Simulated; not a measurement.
# RhS2Cr, HSE06: a self-consistent calculation at fixed positions

Program: an electronic-structure code (development build), plane waves with its own PAW datasets. The cell is a known structure type with other elements put in, then strained and with its atoms displaced. It was generated, and needn't be a real material.

## Input

Lengths are in Å, energies in eV and positions fractional. Keys for the starting density, mixing and convergence are left out.

```yaml
crystal:
  lattice:
    - [3.165425, 0.004327, 0.001468]
    - [-1.578965, 2.744784, 0.002304]
    - [-1.578431, 0.920726, 6.510074]
  atoms:
    - { symbol: Rh, position: [0.175386, 0.867946, 0.501121], spin: 1.0 }
    - { symbol: S, position: [0.361605, 0.597272, 0.165538] }
    - { symbol: Cr, position: [0.970801, 0.989589, 0.987367], spin: 3.0 }
    - { symbol: S, position: [0.61802, 0.415685, 0.824063] }
kpoints:
  mp_grid: { grid: [7, 7, 3], shift: [0, 0, 0] }
magnetization:
  spin_polarized: true
scf:
  occupations: { method: fermi_dirac }
hamiltonian:
  pseudopotentials: { kind: paw }
  xc: hse06
basis:
  ecutwfc: 420
```

## Result

- Free energy: -11585.5885 eV per cell, -2896.3971 eV per atom (its zero depends on the PAW datasets)
- Energy extrapolated to zero smearing: -11585.5852 eV per cell
- Valence electrons: 43
- k-points at the start of the run: 74
- Spin: collinear
- Total spin moment of the cell: about 1.0 μB

Electrons near each atom are the smooth valence density's integral over a sphere (radii in Å: Rh 1.40, S 1.32, Cr 1.40). The spheres may overlap, only waves up to 11 Å⁻¹ are summed, and the values aren't ionic charges. The spin moments are the program's own, from other spheres that don't overlap.

| Atom | Electrons | Spin moment, μB |
|---|---|---|
| Rh 1 | 15.80 | -1.55 |
| S 2 | 5.85 | -0.06 |
| Cr 3 | 14.95 | 2.23 |
| S 4 | 6.00 | -0.06 |

Long-wave Fourier components of the smooth valence density, as its integral over the cell times exp(-iG·r), in electrons:

| h k l | d, Å | Re | Im |
|---|---|---|---|
| 0 0 1 | 6.510 | 2.21 | 1.27 |
| 0 0 2 | 3.255 | 18.0 | 1.18 |
| 1 0 0 | 2.720 | 10.0 | -7.30 |
| 0 1 0 | 2.719 | 11.7 | 7.96 |
| 1 -1 -1 | 2.713 | 8.81 | 9.25 |
| 0 1 1 | 2.646 | 2.33 | -5.72 |
| 1 0 -1 | 2.642 | 5.46 | 9.38 |
| 1 -1 0 | 2.637 | 5.97 | -7.78 |
| 1 0 1 | 2.395 | 0.69 | 9.45 |
| 0 1 -1 | 2.392 | -0.69 | -6.27 |
| 1 -1 -2 | 2.389 | 1.98 | -8.50 |
| 0 1 2 | 2.249 | 15.1 | 7.47 |
| 1 0 -2 | 2.244 | 13.7 | -6.79 |
| 1 -1 1 | 2.243 | 12.6 | 9.16 |

This state isn't known to be the ground state. A hybrid can settle in a wrong state on a partly filled d or f shell, so these values are doubtful.
